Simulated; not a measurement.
# LaPbGa3, r2SCAN: a self-consistent calculation at fixed positions

Program: an electronic-structure code (development build), plane waves with its own PAW datasets. The cell is a known structure type with other elements put in, at an estimated volume. It was generated, and needn't be a real material.

## Input

Lengths are in Å, energies in eV and positions fractional. Keys for the starting density, mixing and convergence are left out.

```yaml
crystal:
  lattice:
    - [0.0, 4.494723, 0.0]
    - [4.494723, 0.0, 0.0]
    - [2.247361, 2.247361, -5.481448]
  atoms:
    - { symbol: La, position: [0.1336, 0.1336, 0.7328] }
    - { symbol: Pb, position: [0.5204, 0.5204, 0.9592] }
    - { symbol: Ga, position: [0.8827, 0.3827, 0.2346] }
    - { symbol: Ga, position: [0.3827, 0.8827, 0.2346] }
    - { symbol: Ga, position: [0.7515, 0.7515, 0.497] }
kpoints:
  mp_grid: { grid: [4, 4, 4], shift: [0.0, 0.0, 0.5] }
magnetization:
  spin_polarized: false
scf:
  occupations: { method: fermi_dirac }
  lower_state_search: "off"
hamiltonian:
  pseudopotentials: { kind: paw }
  xc: r2scan
basis:
  ecutwfc: 500
```

## Result

- Free energy: -29557.4009 eV per cell, -5911.4802 eV per atom (its zero depends on the PAW datasets)
- Energy extrapolated to zero smearing: -29557.3557 eV per cell
- Valence electrons: 64
- k-points at the start of the run: 11
- Spin: not polarised

Electrons near each atom are the smooth valence density's integral over a sphere (radii in Å: La 1.40, Pb 1.40, Ga 1.40). The spheres may overlap, only waves up to 11 Å⁻¹ are summed, and the values aren't ionic charges.

| Atom | Electrons |
|---|---|
| La 1 | 8.10 |
| Pb 2 | 12.39 |
| Ga 3 | 12.07 |
| Ga 4 | 12.07 |
| Ga 5 | 12.18 |

Long-wave Fourier components of the smooth valence density, as its integral over the cell times exp(-iG·r), in electrons:

| h k l | d, Å | Re | Im |
|---|---|---|---|
| 0 0 1 | 5.481 | 0.86 | -12.4 |
| 0 1 0 | 4.159 | -5.56 | 7.28 |
| 1 0 0 | 4.159 | -5.56 | 7.28 |
| 0 1 1 | 4.159 | -5.56 | -7.28 |
| 1 0 1 | 4.159 | -5.56 | -7.28 |
| 1 -1 0 | 3.178 | 2.88 | 0.00 |
| 1 1 1 | 3.178 | 2.88 | 0.00 |
| 0 1 2 | 2.835 | -9.68 | 8.22 |
| 0 1 -1 | 2.835 | -9.68 | -8.22 |
| 1 0 2 | 2.835 | -9.68 | 8.22 |
| 1 0 -1 | 2.835 | -9.68 | -8.22 |
| 1 1 0 | 2.749 | -4.07 | -22.1 |
| 1 1 2 | 2.749 | -4.07 | 22.1 |
| 1 -1 1 | 2.749 | -4.07 | 22.1 |

This state isn't known to be the ground state.
